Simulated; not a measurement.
# Os2P4, r2SCAN +U with spin-orbit coupling: a self-consistent calculation at fixed positions

Program: an electronic-structure code (development build), plane waves with its own PAW datasets. The cell is strained, with displaced atoms. It was generated, and needn't be a real material.

## Input

Lengths are in Å, energies in eV and positions fractional. Keys for the starting density, mixing and convergence are left out.

```yaml
crystal:
  lattice:
    - [5.066107, -0.014603, 8.3e-05]
    - [-0.01687, 5.857175, 0.007903]
    - [4.7e-05, 0.003907, 2.894487]
  atoms:
    - { symbol: Os, position: [0.012007, 0.996726, 0.029563] }
    - { symbol: Os, position: [0.513219, 0.491561, 0.48735] }
    - { symbol: P, position: [0.184879, 0.389978, 0.997434] }
    - { symbol: P, position: [0.833841, 0.638169, 0.045334] }
    - { symbol: P, position: [0.65934, 0.134042, 0.468382] }
    - { symbol: P, position: [0.35007, 0.878213, 0.467949] }
kpoints:
  mp_grid: { grid: [4, 3, 6], shift: [0.0, 0.5, 0.5] }
magnetization:
  noncollinear: true
  spin_orbit: true
scf:
  occupations: { method: fermi_dirac, width: 0.0683 }
hamiltonian:
  pseudopotentials: { kind: paw_fr }
  xc: r2scan
  hubbard:
    projectors: all-electron-ortho-atomic
    sites: [{ species: Os, l: d, u_eff: 5.94 }]
basis:
  ecutwfc: 500
```

## Result

- Free energy: -25773.7171 eV per cell, -4295.6195 eV per atom (its zero depends on the PAW datasets)
- Energy extrapolated to zero smearing: -25773.7171 eV per cell
- Valence electrons: 52
- k-points at the start of the run: 36
- Spin: spinor wavefunctions, with every site's spin moment under 0.01 μB

Electrons near each atom are the smooth valence density's integral over a sphere (radii in Å: Os 1.40, P 1.39). The spheres may overlap, only waves up to 11 Å⁻¹ are summed, and the values aren't ionic charges.

| Atom | Electrons |
|---|---|
| Os 1 | 15.47 |
| Os 2 | 15.75 |
| P 3 | 5.12 |
| P 4 | 5.17 |
| P 5 | 5.18 |
| P 6 | 5.16 |

Eigenvalues of the Hubbard occupation matrices (spin and orbital together):

- Os 1 5d: 0.53 0.53 0.62 0.62 0.68 0.68 0.90 0.90 0.92 0.92
- Os 2 5d: 0.54 0.54 0.64 0.64 0.69 0.69 0.89 0.89 0.91 0.91

Long-wave Fourier components of the smooth valence density, as the integral over the cell of the density times exp(-iG·r), in electrons:

| h k l | d, Å | Re | Im |
|---|---|---|---|
| 0 1 0 | 5.857 | -0.09 | -0.19 |
| 1 0 0 | 5.066 | -0.74 | 0.01 |
| 1 -1 0 | 3.843 | 18.8 | -2.62 |
| 1 1 0 | 3.821 | 18.6 | -0.30 |
| 0 2 0 | 2.929 | 17.6 | 1.39 |
| 0 0 1 | 2.894 | -0.15 | -3.49 |
| 0 1 1 | 2.598 | 12.4 | -0.19 |
| 0 1 -1 | 2.592 | 11.9 | 1.72 |
| 1 -2 0 | 2.542 | -3.56 | 0.21 |
| 2 0 0 | 2.533 | 12.6 | -2.15 |
| 1 2 0 | 2.529 | 3.54 | -1.04 |
| 1 0 1 | 2.513 | 17.3 | -2.02 |
| 1 0 -1 | 2.513 | 16.9 | -0.62 |
| 2 -1 0 | 2.330 | 2.34 | 0.23 |

This state isn't known to be the ground state.
